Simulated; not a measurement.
# K4Sn4As4, PBEsol: a self-consistent calculation at fixed positions

Program: an electronic-structure code (development build), plane waves with its own PAW datasets. The cell is a slab in vacuum. It was generated, and needn't be a real material.

## Input

Lengths are in Å, energies in eV and positions fractional. Keys for the starting density, mixing and convergence are left out.

```yaml
crystal:
  lattice:
    - [4.222116, 0.0, 0.0]
    - [-2.192459, 3.700961, 0.0]
    - [0.0, 0.0, 34.866104]
  atoms:
    - { symbol: K, position: [0.334763, 0.625657, 0.04517] }
    - { symbol: K, position: [0.224811, 0.668295, 0.401957] }
    - { symbol: K, position: [0.608384, 0.373292, 0.223476] }
    - { symbol: K, position: [0.476353, 0.323283, 0.588474] }
    - { symbol: Sn, position: [0.960301, 0.005982, 0.149607] }
    - { symbol: Sn, position: [0.786226, 0.954654, 0.503658] }
    - { symbol: Sn, position: [0.868741, 0.894595, 0.323859] }
    - { symbol: Sn, position: [0.689687, 0.927104, 0.682824] }
    - { symbol: As, position: [0.233369, 0.598803, 0.286457] }
    - { symbol: As, position: [0.982258, 0.582057, 0.653253] }
    - { symbol: As, position: [0.603279, 0.321509, 0.106428] }
    - { symbol: As, position: [0.449387, 0.263747, 0.478311] }
kpoints:
  mp_grid: { grid: [5, 5, 1], shift: [0.5, 0.0, 0.0] }
magnetization:
  spin_polarized: false
scf:
  occupations: { method: methfessel_paxton, width: 0.0115 }
hamiltonian:
  pseudopotentials: { kind: paw }
  xc: pbesol
basis:
  ecutwfc: 420
```

## Result

- Free energy: -49117.4698 eV per cell, -4093.1225 eV per atom (its zero depends on the PAW datasets)
- Energy extrapolated to zero smearing: -49117.4697 eV per cell
- Valence electrons: 152
- k-points at the start of the run: 13
- Spin: not polarised

Electrons near each atom are the smooth valence density's integral over a sphere (radii in Å: K 1.40, Sn 1.40, As 1.40). The spheres may overlap, only waves up to 11 Å⁻¹ are summed, and the values aren't ionic charges.

| Atom | Electrons |
|---|---|
| K 1 | 7.84 |
| K 2 | 7.82 |
| K 3 | 7.86 |
| K 4 | 7.86 |
| Sn 5 | 12.13 |
| Sn 6 | 12.32 |
| Sn 7 | 12.20 |
| Sn 8 | 12.24 |
| As 9 | 14.00 |
| As 10 | 14.11 |
| As 11 | 13.92 |
| As 12 | 14.14 |

Long-wave Fourier components of the smooth valence density, as the integral over the cell of the density times exp(-iG·r), in electrons:

| h k l | d, Å | Re | Im |
|---|---|---|---|
| 0 0 1 | 34.866 | -37.5 | -36.0 |
| 0 0 2 | 17.433 | -2.71 | -37.9 |
| 0 0 3 | 11.622 | 8.31 | -7.71 |
| 0 0 4 | 8.716 | -7.02 | 1.91 |
| 0 0 5 | 6.973 | -48.6 | -20.0 |
| 0 0 6 | 5.811 | 32.7 | 26.3 |
| 0 0 7 | 4.981 | -7.44 | 4.04 |
| 0 0 8 | 4.358 | 3.27 | -10.4 |
| 0 0 9 | 3.874 | -0.54 | -8.60 |
| 1 -1 0 | 3.702 | 6.42 | -0.73 |
| 0 1 0 | 3.701 | -4.13 | 2.87 |
| 1 -1 1 | 3.681 | -3.13 | -10.5 |
| 1 -1 -1 | 3.681 | -2.53 | 8.76 |
| 0 1 1 | 3.680 | -7.91 | -1.96 |

This state isn't known to be the ground state.
